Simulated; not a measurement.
# Al2H6, PBE: a self-consistent calculation at fixed positions

Program: an electronic-structure code (development build), plane waves with its own PAW datasets. The cell is strained, with displaced atoms. It was generated, and needn't be a real material.

## Input

Lengths are in Å, energies in eV and positions fractional. Keys for the starting density, mixing and convergence are left out.

```yaml
crystal:
  lattice:
    - [4.135909, -0.01535, -0.016934]
    - [-2.081247, 3.636593, 0.022745]
    - [-2.0874, 1.231932, 3.736765]
  atoms:
    - { symbol: Al, position: [0.010725, 0.027297, 0.981515], spin: 0.125 }
    - { symbol: Al, position: [0.575985, 0.502917, 0.520967], spin: 0.125 }
    - { symbol: H, position: [0.900768, 0.767209, 0.757032], spin: 0.125 }
    - { symbol: H, position: [0.254867, 0.354552, 0.760975], spin: 0.125 }
    - { symbol: H, position: [0.632665, 0.148418, 0.756631], spin: 0.125 }
    - { symbol: H, position: [0.103412, 0.209254, 0.235047], spin: 0.125 }
    - { symbol: H, position: [0.753946, 0.570412, 0.26512], spin: 0.125 }
    - { symbol: H, position: [0.409032, 0.889249, 0.263257], spin: 0.125 }
kpoints:
  mp_grid: { grid: [5, 5, 5], shift: [0.0, 0.5, 0.5] }
magnetization:
  spin_polarized: true
scf:
  occupations: { method: fermi_dirac, width: 0.094 }
hamiltonian:
  pseudopotentials: { kind: paw }
  xc: pbe
basis:
  ecutwfc: 420
total_charge: -1.0
```

## Result

- Free energy: -1161.3233 eV per cell, -145.1654 eV per atom (its zero depends on the PAW datasets)
- Energy extrapolated to zero smearing: -1161.3007 eV per cell
- Valence electrons: 13
- k-points at the start of the run: 63
- Spin: collinear, with every site's spin moment under 0.01 μB

Electrons near each atom are the smooth valence density's integral over a sphere (radii in Å: Al 1.40, H 0.66). The spheres may overlap, only waves up to 11 Å⁻¹ are summed, and the values aren't ionic charges.

| Atom | Electrons |
|---|---|
| Al 1 | 3.41 |
| Al 2 | 3.28 |
| H 3 | 0.84 |
| H 4 | 0.83 |
| H 5 | 0.88 |
| H 6 | 0.81 |
| H 7 | 0.81 |
| H 8 | 0.76 |

Long-wave Fourier components of the smooth valence density, as its integral over the cell times exp(-iG·r), in electrons:

| h k l | d, Å | Re | Im |
|---|---|---|---|
| 0 0 1 | 3.723 | 0.07 | 0.23 |
| 0 1 0 | 3.443 | 0.16 | -0.56 |
| 1 -1 -1 | 3.441 | 0.13 | 0.20 |
| 1 0 0 | 3.408 | 0.18 | 0.45 |
| 0 1 1 | 3.054 | 1.68 | -0.34 |
| 1 0 -1 | 3.019 | 1.52 | -0.49 |
| 1 -1 0 | 3.014 | 1.51 | -0.49 |
| 1 -1 -2 | 2.219 | -0.60 | 0.33 |
| 0 1 -1 | 2.205 | -0.43 | -0.16 |
| 1 0 1 | 2.199 | -0.22 | -0.04 |
| 1 -2 -1 | 2.095 | -2.17 | 0.15 |
| 1 1 0 | 2.082 | -1.33 | -0.13 |
| 2 -1 -1 | 2.068 | -1.53 | 0.20 |
| 0 1 2 | 1.909 | -0.26 | 0.13 |

This state isn't known to be the ground state.
